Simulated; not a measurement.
# RuBr6Cs2, a composed functional: a self-consistent calculation at fixed positions

Program: an electronic-structure code (development build), plane waves with its own PAW datasets. The cell is a known structure type with other elements put in, then strained and with its atoms displaced. It was generated, and needn't be a real material.

## Input

Lengths are in Å, energies in eV and positions fractional. Keys for the starting density, mixing and convergence are left out.

```yaml
crystal:
  lattice:
    - [-0.101903, 5.541177, 5.526213]
    - [5.31969, 0.105319, 5.318991]
    - [5.416342, 5.430608, 0.008666]
  atoms:
    - { symbol: Ru, position: [0.001083, 0.001224, 0.044983] }
    - { symbol: Br, position: [0.777682, 0.229789, 0.223683] }
    - { symbol: Br, position: [0.219664, 0.789636, 0.253883] }
    - { symbol: Br, position: [0.239901, 0.786294, 0.768134] }
    - { symbol: Br, position: [0.776605, 0.24929, 0.744644] }
    - { symbol: Br, position: [0.211125, 0.23949, 0.771987] }
    - { symbol: Br, position: [0.771534, 0.725062, 0.233243] }
    - { symbol: Cs, position: [0.287264, 0.241305, 0.22111] }
    - { symbol: Cs, position: [0.719741, 0.737991, 0.806004] }
kpoints:
  mp_grid: { grid: [3, 3, 3], shift: [0.5, 0.0, 0.0] }
magnetization:
  spin_polarized: false
scf:
  occupations: { method: fermi_dirac, width: 0.0138 }
  lower_state_search: "off"
hamiltonian:
  pseudopotentials: { kind: paw }
  xc: { exchange: { pbe: 0.4, b88: 0.6 }, correlation: pbe }
basis:
  ecutwfc: 420
```

## Result

- Free energy: -34006.7251 eV per cell, -3778.5250 eV per atom (its zero depends on the PAW datasets)
- Energy extrapolated to zero smearing: -34006.7157 eV per cell
- Valence electrons: 76
- k-points at the start of the run: 14
- Spin: not polarised

Electrons near each atom are the smooth valence density's integral over a sphere (radii in Å: Ru 1.40, Br 1.40, Cs 1.40). The spheres may overlap, only waves up to 11 Å⁻¹ are summed, and the values aren't ionic charges.

| Atom | Electrons |
|---|---|
| Ru 1 | 15.13 |
| Br 2 | 6.25 |
| Br 3 | 6.16 |
| Br 4 | 6.04 |
| Br 5 | 6.01 |
| Br 6 | 6.08 |
| Br 7 | 6.00 |
| Cs 8 | 6.69 |
| Cs 9 | 6.69 |

Long-wave Fourier components of the smooth valence density, as its integral over the cell times exp(-iG·r), in electrons:

| h k l | d, Å | Re | Im |
|---|---|---|---|
| 1 0 0 | 6.423 | 16.8 | 0.08 |
| 1 1 1 | 6.264 | 15.5 | -3.93 |
| 0 0 1 | 6.252 | 19.6 | -3.94 |
| 0 1 0 | 6.104 | 16.6 | -0.39 |
| 1 0 1 | 5.430 | 11.4 | -2.62 |
| 0 1 1 | 5.416 | 11.8 | -3.57 |
| 1 1 0 | 5.412 | 12.1 | -4.81 |
| 2 1 1 | 3.912 | 11.9 | -6.07 |
| 1 0 -1 | 3.901 | 11.3 | 3.81 |
| 1 1 2 | 3.835 | 10.1 | -5.07 |
| 1 -1 0 | 3.834 | 12.4 | -2.21 |
| 1 2 1 | 3.760 | 12.0 | -6.11 |
| 0 1 -1 | 3.759 | 11.1 | 3.74 |
| 2 1 0 | 3.335 | 13.2 | -0.90 |

This state isn't known to be the ground state.
